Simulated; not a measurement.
# MoO3La, PBEsol +U: a self-consistent calculation at fixed positions

Program: an electronic-structure code (development build), plane waves with its own PAW datasets. The cell is a known structure type with other elements put in, at an estimated volume. It was generated, and needn't be a real material.

## Input

Lengths are in Å, energies in eV and positions fractional. Keys for the starting density, mixing and convergence are left out.

```yaml
crystal:
  lattice:
    - [4.20324422, 0.0, 0.0]
    - [0.0, 4.20324422, 0.0]
    - [0.0, 0.0, 4.20324422]
  atoms:
    - { symbol: Mo, position: [0.0, 0.0, 0.0], spin: 3.0 }
    - { symbol: O, position: [0.5, 0.0, 0.0] }
    - { symbol: O, position: [0.0, 0.5, 0.0] }
    - { symbol: O, position: [0.0, 0.0, 0.5] }
    - { symbol: La, position: [0.5, 0.5, 0.5] }
kpoints:
  mp_grid: { grid: [4, 4, 4], shift: [0.5, 0.5, 0.5] }
magnetization:
  spin_polarized: true
scf:
  occupations: { method: fermi_dirac }
hamiltonian:
  pseudopotentials: { kind: paw }
  xc: pbesol
  hubbard:
    projectors: all-electron-ortho-atomic
    sites: [{ species: Mo, l: d, u_eff: 3.41 }]
basis:
  ecutwfc: 420
```

## Result

- Free energy: -12742.0419 eV per cell, -2548.4084 eV per atom (its zero depends on the PAW datasets)
- Energy extrapolated to zero smearing: -12742.0308 eV per cell
- Valence electrons: 43
- k-points at the start of the run: 4
- Spin: collinear
- Total spin moment of the cell: about 3.0 μB

Electrons near each atom are the smooth valence density's integral over a sphere (radii in Å: Mo 1.40, O 0.95, La 1.40). The spheres may overlap, only waves up to 11 Å⁻¹ are summed, and the values aren't ionic charges. The spin moments are the program's own, from other spheres that don't overlap.

| Atom | Electrons | Spin moment, μB |
|---|---|---|
| Mo 1 | 12.81 | 1.61 |
| O 2 | 5.64 | 0.05 |
| O 3 | 5.64 | 0.05 |
| O 4 | 5.64 | 0.05 |
| La 5 | 7.98 | 0.11 |

Eigenvalues of the Hubbard occupation matrices (spin up; spin down):

- Mo 1 4d: 0.31 0.31 0.95 0.95 0.95; 0.13 0.13 0.13 0.27 0.27

Long-wave Fourier components of the smooth valence density, as its integral over the cell times exp(-iG·r), in electrons:

| h k l | d, Å | Re | Im |
|---|---|---|---|
| 0 0 1 | 4.203 | 9.09 | 0.00 |
| 0 1 0 | 4.203 | 9.09 | 0.00 |
| 1 0 0 | 4.203 | 9.09 | 0.00 |
| 0 1 1 | 2.972 | 7.00 | 0.00 |
| 0 1 -1 | 2.972 | 7.00 | 0.00 |
| 1 0 1 | 2.972 | 7.00 | 0.00 |
| 1 0 -1 | 2.972 | 7.00 | 0.00 |
| 1 1 0 | 2.972 | 7.00 | 0.00 |
| 1 -1 0 | 2.972 | 7.00 | 0.00 |
| 1 1 1 | 2.427 | -7.97 | 0.00 |
| 1 1 -1 | 2.427 | -7.97 | 0.00 |
| 1 -1 1 | 2.427 | -7.97 | 0.00 |
| 1 -1 -1 | 2.427 | -7.97 | 0.00 |
| 0 0 2 | 2.102 | 16.1 | 0.00 |

This state isn't known to be the ground state.
